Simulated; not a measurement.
# O, r2SCAN: a self-consistent calculation at fixed positions

Program: an electronic-structure code (development build), plane waves with its own PAW datasets. The system is an isolated atom, molecule or cluster in a periodic box.

## Input

Lengths are in Å, energies in eV and positions fractional. Keys for the starting density, mixing and convergence are left out.

```yaml
crystal:
  lattice:
    - [10.124339, 0.0, 0.0]
    - [0.0, 9.284044, 0.0]
    - [0.0, 0.0, 9.85241]
  atoms:
    - { symbol: O, position: [0.867125, 0.090783, 0.657694] }
kpoints:
  mp_grid: { grid: [1, 1, 1], shift: [0.0, 0.0, 0.0] }
magnetization:
  spin_polarized: false
scf:
  occupations: { method: fermi_dirac, width: 0.023 }
  lower_state_search: "off"
hamiltonian:
  pseudopotentials: { kind: paw }
  xc: r2scan
basis:
  ecutwfc: 500
```

## Result

- Free energy: -560.3501 eV per cell, -560.3501 eV per atom (its zero depends on the PAW datasets)
- Energy extrapolated to zero smearing: -560.3062 eV per cell
- Valence electrons: 6
- k-points at the start of the run: 1
- Spin: not polarised

Electrons near each atom are the smooth valence density's integral over a sphere (radii in Å: O 0.95). The spheres may overlap, only waves up to 11 Å⁻¹ are summed, and the values aren't ionic charges.

| Atom | Electrons |
|---|---|
| O 1 | 5.02 |

Long-wave Fourier components of the smooth valence density, as its integral over the cell times exp(-iG·r), in electrons:

| h k l | d, Å | Re | Im |
|---|---|---|---|
| 1 0 0 | 10.124 | 3.89 | 4.30 |
| 0 0 1 | 9.852 | -3.17 | 4.84 |
| 0 1 0 | 9.284 | 4.85 | -3.11 |
| 1 0 1 | 7.061 | -5.53 | 0.87 |
| 1 0 -1 | 7.061 | 1.41 | -5.41 |
| 1 1 0 | 6.843 | 5.38 | 1.46 |
| 1 -1 0 | 6.843 | 0.92 | 5.49 |
| 0 1 1 | 6.757 | -0.05 | 5.56 |
| 0 1 -1 | 6.757 | -5.07 | -2.27 |
| 1 1 1 | 5.620 | -4.02 | 3.57 |
| 1 1 -1 | 5.620 | -1.67 | -5.11 |
| 1 -1 1 | 5.620 | -4.92 | -2.17 |
| 1 -1 -1 | 5.620 | 3.95 | -3.65 |
| 2 0 0 | 5.062 | -0.52 | 5.22 |

This state isn't known to be the ground state.
